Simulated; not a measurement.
# Cd2Sb2Ba, PBE: a self-consistent calculation at fixed positions

Program: an electronic-structure code (development build), plane waves with its own PAW datasets. The cell is a known structure type with other elements put in, then strained and with its atoms displaced. It was generated, and needn't be a real material.

## Input

Lengths are in Å, energies in eV and positions fractional. Keys for the starting density, mixing and convergence are left out.

```yaml
crystal:
  lattice:
    - [2.447664, 4.245816, -0.048535]
    - [-2.627546, 4.349671, -0.045319]
    - [-0.005461, -0.092015, 8.568919]
  atoms:
    - { symbol: Cd, position: [0.293302, 0.358424, 0.648725] }
    - { symbol: Cd, position: [0.622832, 0.680697, 0.375578] }
    - { symbol: Sb, position: [0.27698, 0.401492, 0.267797] }
    - { symbol: Sb, position: [0.670335, 0.703458, 0.758958] }
    - { symbol: Ba, position: [0.002483, 0.040301, 0.984628] }
kpoints:
  mp_grid: { grid: [4, 4, 2], shift: [0.0, 0.0, 0.5] }
magnetization:
  spin_polarized: false
scf:
  occupations: { method: fermi_dirac }
  lower_state_search: "off"
hamiltonian:
  pseudopotentials: { kind: paw }
  xc: pbe
basis:
  ecutwfc: 420
```

## Result

- Free energy: -35429.6803 eV per cell, -7085.9361 eV per atom (its zero depends on the PAW datasets)
- Energy extrapolated to zero smearing: -35429.6716 eV per cell
- Valence electrons: 80
- k-points at the start of the run: 16
- Spin: not polarised

Electrons near each atom are the smooth valence density's integral over a sphere (radii in Å: Cd 1.40, Sb 1.40, Ba 1.40). The spheres may overlap, only waves up to 11 Å⁻¹ are summed, and the values aren't ionic charges.

| Atom | Electrons |
|---|---|
| Cd 1 | 18.59 |
| Cd 2 | 18.60 |
| Sb 3 | 13.08 |
| Sb 4 | 13.12 |
| Ba 5 | 7.33 |

Long-wave Fourier components of the smooth valence density, as its integral over the cell times exp(-iG·r), in electrons:

| h k l | d, Å | Re | Im |
|---|---|---|---|
| 0 0 1 | 8.567 | -17.0 | 2.75 |
| 0 1 0 | 4.449 | -24.4 | 5.09 |
| 1 1 0 | 4.294 | -22.3 | -1.40 |
| 1 0 0 | 4.290 | -17.7 | -5.59 |
| 0 0 2 | 4.284 | -21.5 | 5.61 |
| 0 1 -1 | 3.964 | 13.0 | -5.65 |
| 0 1 1 | 3.933 | 19.4 | 0.05 |
| 1 1 -1 | 3.873 | 16.9 | 6.06 |
| 1 0 -1 | 3.855 | 15.4 | 1.22 |
| 1 0 1 | 3.817 | 14.8 | 4.40 |
| 1 1 1 | 3.806 | 10.4 | -5.90 |
| 0 1 -2 | 3.100 | 38.1 | -2.41 |
| 0 1 2 | 3.071 | -6.52 | 0.03 |
| 1 1 -2 | 3.066 | -6.82 | -7.96 |

This state isn't known to be the ground state.
